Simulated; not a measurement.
# Nb2Se2C, PBE0: a self-consistent calculation at fixed positions

Program: an electronic-structure code (development build), plane waves with its own PAW datasets. The cell is a known structure type with other elements put in, then strained and with its atoms displaced. It was generated, and needn't be a real material.

## Input

Lengths are in Å, energies in eV and positions fractional. Keys for the starting density, mixing and convergence are left out.

```yaml
crystal:
  lattice:
    - [1.730481, 2.99614, -0.065542]
    - [-1.760408, 3.013418, 0.023335]
    - [-0.22045, -2.066365, 8.802522]
  atoms:
    - { symbol: Nb, position: [0.430672, 0.41056, 0.127571] }
    - { symbol: Nb, position: [0.685547, 0.614647, 0.876775] }
    - { symbol: Se, position: [0.228772, 0.152258, 0.682979] }
    - { symbol: Se, position: [0.75355, 0.824458, 0.326858] }
    - { symbol: C, position: [0.032727, 0.975367, 0.98015] }
kpoints:
  mp_grid: { grid: [4, 4, 1], shift: [0, 0, 0] }
magnetization:
  spin_polarized: false
scf:
  occupations: { method: fermi_dirac }
hamiltonian:
  pseudopotentials: { kind: paw }
  xc: pbe0
basis:
  ecutwfc: 420
```

## Result

The hybrid ran on the mesh above. Its free energy and density were then corrected to a 6×6×2 mesh, by adding the change that a PBE run showed between the two meshes.

- Free energy: -20302.8607 eV per cell, -4060.5721 eV per atom (its zero depends on the PAW datasets)
- Valence electrons: 62
- k-points at the start of the run: 10
- Spin: not polarised

Electrons near each atom are the smooth valence density's integral over a sphere (radii in Å: Nb 1.40, Se 1.40, C 1.06). The spheres may overlap, only waves up to 11 Å⁻¹ are summed, and the values aren't ionic charges.

| Atom | Electrons |
|---|---|
| Nb 1 | 11.31 |
| Nb 2 | 11.57 |
| Se 3 | 15.12 |
| Se 4 | 15.06 |
| C 5 | 3.91 |

Long-wave Fourier components of the smooth valence density, as its integral over the cell times exp(-iG·r), in electrons:

| h k l | d, Å | Re | Im |
|---|---|---|---|
| 0 0 1 | 8.779 | 7.17 | 0.66 |
| 0 0 2 | 4.389 | -13.2 | 1.78 |
| 0 1 0 | 3.023 | 2.79 | 2.09 |
| 1 1 -1 | 2.990 | -8.66 | 2.43 |
| 1 0 0 | 2.966 | -4.62 | 2.94 |
| 1 0 -1 | 2.961 | -17.6 | -2.56 |
| 0 1 -1 | 2.929 | -20.8 | -1.99 |
| 0 0 3 | 2.926 | 13.7 | -0.69 |
| 1 1 0 | 2.920 | -13.5 | -3.14 |
| 0 1 1 | 2.793 | 1.33 | 2.29 |
| 1 1 -2 | 2.748 | 10.5 | 7.95 |
| 1 0 1 | 2.680 | 8.61 | 4.63 |
| 1 0 -2 | 2.669 | 24.4 | -2.00 |
| 1 1 1 | 2.594 | 27.0 | -2.18 |

This state isn't known to be the ground state.
